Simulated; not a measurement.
# Pd2Dy2, PBE: a self-consistent calculation at fixed positions

Program: an electronic-structure code (development build), plane waves with its own PAW datasets. The cell is strained, with displaced atoms. It was generated, and needn't be a real material.

## Input

Lengths are in Å, energies in eV and positions fractional. Keys for the starting density, mixing and convergence are left out.

```yaml
crystal:
  lattice:
    - [3.387288, 0.00441, -3.453023]
    - [-0.036993, 3.420121, -0.041403]
    - [3.531968, -0.078396, 3.597702]
  atoms:
    - { symbol: Pd, position: [0.953542, 0.49848, 0.45961], spin: 1.0 }
    - { symbol: Pd, position: [0.485393, 0.436159, 0.020578], spin: 1.0 }
    - { symbol: Dy, position: [0.991315, 0.991446, 0.039272], spin: 5.0 }
    - { symbol: Dy, position: [0.473949, 0.014186, 0.4957], spin: 5.0 }
kpoints:
  mp_grid: { grid: [4, 5, 4], shift: [0.5, 0.0, 0.0] }
magnetization:
  spin_polarized: true
scf:
  occupations: { method: fermi_dirac }
hamiltonian:
  pseudopotentials: { kind: paw }
  xc: pbe
basis:
  ecutwfc: 420
```

## Result

- Free energy: -35159.3253 eV per cell, -8789.8313 eV per atom (its zero depends on the PAW datasets)
- Energy extrapolated to zero smearing: -35159.1542 eV per cell
- Valence electrons: 76
- k-points at the start of the run: 40
- Spin: collinear
- Total spin moment of the cell: about 9.4 μB

Electrons near each atom are the smooth valence density's integral over a sphere (radii in Å: Pd 1.40, Dy 1.40). The spheres may overlap, only waves up to 11 Å⁻¹ are summed, and the values aren't ionic charges. The spin moments are the program's own, from other spheres that don't overlap.

| Atom | Electrons | Spin moment, μB |
|---|---|---|
| Pd 1 | 17.39 | 0.01 |
| Pd 2 | 17.35 | 0.01 |
| Dy 3 | 17.98 | 4.64 |
| Dy 4 | 17.93 | 4.64 |

Long-wave Fourier components of the smooth valence density, as the integral over the cell of the density times exp(-iG·r), in electrons:

| h k l | d, Å | Re | Im |
|---|---|---|---|
| 0 0 1 | 5.039 | -0.12 | -10.3 |
| 1 0 0 | 4.836 | -0.38 | 1.20 |
| 1 0 -1 | 3.522 | 1.36 | 2.69 |
| 1 0 1 | 3.457 | 3.18 | -6.27 |
| 0 1 0 | 3.419 | 2.71 | -5.65 |
| 0 1 -1 | 2.872 | 0.76 | -3.40 |
| 1 1 0 | 2.793 | -0.87 | 2.37 |
| 1 -1 0 | 2.790 | 0.28 | -9.37 |
| 0 1 1 | 2.788 | -0.17 | -1.65 |
| 0 0 2 | 2.519 | 38.8 | -2.31 |
| 1 1 -1 | 2.482 | 38.6 | 10.4 |
| 1 -1 1 | 2.457 | 37.7 | 1.18 |
| 1 -1 -1 | 2.425 | 39.4 | 3.53 |
| 2 0 0 | 2.418 | 37.7 | 11.5 |

This state isn't known to be the ground state. An open f shell has many self-consistent states, and a run often ends in a higher one.
